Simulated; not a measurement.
# Cs2Y2Zn2Te6, BLYP: a self-consistent calculation at fixed positions

Program: an electronic-structure code (development build), plane waves with its own PAW datasets. The cell matches entry 4312038 of the Crystallography Open Database, at 1.006 times its volume per atom.

## Input

Lengths are in Å, energies in eV and positions fractional. Keys for the starting density, mixing and convergence are left out.

```yaml
crystal:
  lattice:
    - [2.19792755, 8.37376124, 0.0]
    - [2.19792755, -8.37376124, 0.0]
    - [0.0, 0.0, -11.63522637]
  atoms:
    - { symbol: Cs, position: [0.74432, 0.25568, 0.75] }
    - { symbol: Cs, position: [0.25568, 0.74432, 0.25] }
    - { symbol: "Y", position: [0.0, 0.0, 0.0] }
    - { symbol: "Y", position: [0.0, 0.0, 0.5] }
    - { symbol: Zn, position: [0.46003, 0.53997, 0.75] }
    - { symbol: Zn, position: [0.53997, 0.46003, 0.25] }
    - { symbol: Te, position: [0.37728, 0.62272, 0.94361] }
    - { symbol: Te, position: [0.62272, 0.37728, 0.44361] }
    - { symbol: Te, position: [0.62272, 0.37728, 0.05639] }
    - { symbol: Te, position: [0.37728, 0.62272, 0.55639] }
    - { symbol: Te, position: [0.0588, 0.9412, 0.75] }
    - { symbol: Te, position: [0.9412, 0.0588, 0.25] }
kpoints:
  mp_grid: { grid: [4, 4, 2], shift: [0.5, 0.5, 0.5] }
magnetization:
  spin_polarized: false
scf:
  occupations: { method: fermi_dirac }
  lower_state_search: "off"
hamiltonian:
  pseudopotentials: { kind: paw }
  xc: blyp
basis:
  ecutwfc: 420
```

## Result

- Free energy: -67755.2156 eV per cell, -5646.2680 eV per atom (its zero depends on the PAW datasets)
- Energy extrapolated to zero smearing: -67755.2155 eV per cell
- Valence electrons: 160
- k-points at the start of the run: 6
- Spin: not polarised

Electrons near each atom are the smooth valence density's integral over a sphere (radii in Å: Cs 1.40, Y 1.40, Zn 1.40, Te 1.40). The spheres may overlap, only waves up to 11 Å⁻¹ are summed, and the values aren't ionic charges.

| Atom | Electrons |
|---|---|
| Cs 1 | 6.68 |
| Cs 2 | 6.68 |
| Y 3 | 8.79 |
| Y 4 | 8.79 |
| Zn 5 | 11.23 |
| Zn 6 | 11.23 |
| Te 7 | 14.24 |
| Te 8 | 14.24 |
| Te 9 | 14.24 |
| Te 10 | 14.24 |
| Te 11 | 14.25 |
| Te 12 | 14.25 |

Long-wave Fourier components of the smooth valence density, as its integral over the cell times exp(-iG·r), in electrons:

| h k l | d, Å | Re | Im |
|---|---|---|---|
| 1 -1 0 | 8.374 | 47.6 | 0.00 |
| 1 -1 1 | 6.797 | -10.2 | 0.00 |
| 1 -1 -1 | 6.797 | 10.2 | 0.00 |
| 0 0 2 | 5.818 | -2.68 | 0.00 |
| 1 -1 2 | 4.778 | -9.03 | 0.00 |
| 1 -1 -2 | 4.778 | -9.03 | 0.00 |
| 0 1 0 | 4.252 | -17.2 | 0.00 |
| 1 0 0 | 4.252 | -17.2 | 0.00 |
| 2 -2 0 | 4.187 | -11.4 | 0.00 |
| 0 1 1 | 3.994 | -15.2 | 0.00 |
| 0 1 -1 | 3.994 | 15.2 | 0.00 |
| 1 0 1 | 3.994 | 15.2 | 0.00 |
| 1 0 -1 | 3.994 | -15.2 | 0.00 |
| 2 -2 1 | 3.940 | 4.72 | 0.00 |

This state isn't known to be the ground state.
